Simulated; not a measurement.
# F6KAgCs2, a composed functional: a self-consistent calculation at fixed positions

Program: an electronic-structure code (development build), plane waves with its own PAW datasets. The cell is strained, with displaced atoms. It was generated, and needn't be a real material.

## Input

Lengths are in Å, energies in eV and positions fractional. Keys for the starting density, mixing and convergence are left out.

```yaml
crystal:
  lattice:
    - [-0.010452, 4.576981, 4.602062]
    - [4.620772, -0.022945, 4.614555]
    - [4.583457, 4.552159, 0.01437]
  atoms:
    - { symbol: F, position: [0.733162, 0.232408, 0.241444] }
    - { symbol: F, position: [0.23406, 0.739224, 0.236995] }
    - { symbol: F, position: [0.261319, 0.786425, 0.7361] }
    - { symbol: F, position: [0.780479, 0.236539, 0.734888] }
    - { symbol: F, position: [0.224311, 0.243583, 0.749316] }
    - { symbol: F, position: [0.757346, 0.774284, 0.237575] }
    - { symbol: K, position: [0.525176, 0.479666, 0.520342] }
    - { symbol: Ag, position: [0.000652, 0.01611, 0.956049] }
    - { symbol: Cs, position: [0.242139, 0.237027, 0.255225] }
    - { symbol: Cs, position: [0.756375, 0.735495, 0.740567] }
kpoints:
  mp_grid: { grid: [4, 4, 4], shift: [0.0, 0.5, 0.0] }
magnetization:
  spin_polarized: false
scf:
  occupations: { method: fermi_dirac }
  lower_state_search: "off"
hamiltonian:
  pseudopotentials: { kind: paw }
  xc: { exchange: { b88: 0.16, slater: 0.84 }, correlation: lyp }
basis:
  ecutwfc: 420
```

## Result

- Free energy: -24617.8782 eV per cell, -2461.7878 eV per atom (its zero depends on the PAW datasets)
- Energy extrapolated to zero smearing: -24617.7526 eV per cell
- Valence electrons: 88
- k-points at the start of the run: 32
- Spin: not polarised

Electrons near each atom are the smooth valence density's integral over a sphere (radii in Å: F 0.96, K 1.40, Ag 1.40, Cs 1.40). The spheres may overlap, only waves up to 11 Å⁻¹ are summed, and the values aren't ionic charges.

| Atom | Electrons |
|---|---|
| F 1 | 6.57 |
| F 2 | 6.55 |
| F 3 | 6.61 |
| F 4 | 6.65 |
| F 5 | 6.60 |
| F 6 | 6.58 |
| K 7 | 8.02 |
| Ag 8 | 17.95 |
| Cs 9 | 6.64 |
| Cs 10 | 6.64 |

Long-wave Fourier components of the smooth valence density, as the integral over the cell of the density times exp(-iG·r), in electrons:

| h k l | d, Å | Re | Im |
|---|---|---|---|
| 0 1 0 | 5.333 | 12.5 | -2.69 |
| 1 0 0 | 5.314 | 11.7 | 1.03 |
| 1 1 1 | 5.298 | 15.9 | 4.19 |
| 0 0 1 | 5.276 | 8.03 | 5.16 |
| 0 1 1 | 4.607 | 23.9 | 3.37 |
| 1 1 0 | 4.601 | 23.8 | -2.95 |
| 1 0 1 | 4.576 | 23.3 | 3.89 |
| 1 2 1 | 3.265 | 15.0 | 4.73 |
| 1 -1 0 | 3.264 | 14.0 | 0.98 |
| 1 0 -1 | 3.246 | 13.4 | -4.92 |
| 2 1 1 | 3.245 | 13.8 | -0.16 |
| 0 1 -1 | 3.244 | 12.7 | -3.15 |
| 1 1 2 | 3.230 | 12.9 | 2.43 |
| 0 2 1 | 2.788 | 5.85 | 0.41 |

This state isn't known to be the ground state.
